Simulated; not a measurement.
# Br6Ti2, PBE: a self-consistent calculation at fixed positions

Program: an electronic-structure code (development build), plane waves with its own PAW datasets. The cell is strained, with displaced atoms. It was generated, and needn't be a real material.

## Input

Lengths are in Å, energies in eV and positions fractional. Keys for the starting density, mixing and convergence are left out.

```yaml
crystal:
  lattice:
    - [6.433983, -0.072347, 0.196138]
    - [-3.279646, 5.780666, -0.384727]
    - [-3.049832, 1.63366, 6.021435]
  atoms:
    - { symbol: Br, position: [0.748753, 0.964477, 0.199584] }
    - { symbol: Br, position: [0.075553, 0.523559, 0.257374] }
    - { symbol: Br, position: [0.456152, 0.224546, 0.267978] }
    - { symbol: Br, position: [0.265225, 0.146697, 0.748005] }
    - { symbol: Br, position: [0.940595, 0.407461, 0.761537] }
    - { symbol: Br, position: [0.561789, 0.719255, 0.743564] }
    - { symbol: Ti, position: [0.379123, 0.710077, 0.992442] }
    - { symbol: Ti, position: [0.647357, 0.340992, 0.982872] }
kpoints:
  mp_grid: { grid: [4, 3, 3], shift: [0.0, 0.0, 0.5] }
magnetization:
  spin_polarized: false
scf:
  occupations: { method: fermi_dirac }
  lower_state_search: "off"
hamiltonian:
  pseudopotentials: { kind: paw }
  xc: pbe
basis:
  ecutwfc: 420
```

## Result

- Free energy: -21706.4848 eV per cell, -2713.3106 eV per atom (its zero depends on the PAW datasets)
- Energy extrapolated to zero smearing: -21706.3410 eV per cell
- Valence electrons: 66
- k-points at the start of the run: 19
- Spin: not polarised

Electrons near each atom are the smooth valence density's integral over a sphere (radii in Å: Br 1.40, Ti 1.40). The spheres may overlap, only waves up to 11 Å⁻¹ are summed, and the values aren't ionic charges.

| Atom | Electrons |
|---|---|
| Br 1 | 6.17 |
| Br 2 | 6.09 |
| Br 3 | 6.08 |
| Br 4 | 6.13 |
| Br 5 | 6.07 |
| Br 6 | 6.14 |
| Ti 7 | 10.73 |
| Ti 8 | 10.94 |

Long-wave Fourier components of the smooth valence density, as its integral over the cell times exp(-iG·r), in electrons:

| h k l | d, Å | Re | Im |
|---|---|---|---|
| 0 0 1 | 6.183 | 21.5 | 1.86 |
| 0 1 0 | 5.628 | -9.44 | -4.14 |
| 1 0 0 | 5.330 | -13.9 | 1.20 |
| 1 -1 -1 | 5.254 | -8.09 | -2.83 |
| 1 -1 0 | 5.054 | -9.67 | 2.70 |
| 1 0 -1 | 4.763 | -13.4 | 3.90 |
| 0 1 1 | 4.666 | -6.78 | -1.48 |
| 0 1 -1 | 3.792 | -4.78 | 4.14 |
| 1 0 1 | 3.566 | -8.78 | 1.46 |
| 1 -1 -2 | 3.418 | -8.85 | 0.18 |
| 1 -2 -1 | 3.305 | 9.06 | 3.23 |
| 1 -1 1 | 3.255 | -6.24 | 3.54 |
| 1 1 0 | 3.255 | 3.94 | -2.98 |
| 2 -1 -1 | 3.212 | 3.40 | 0.41 |

This state isn't known to be the ground state.
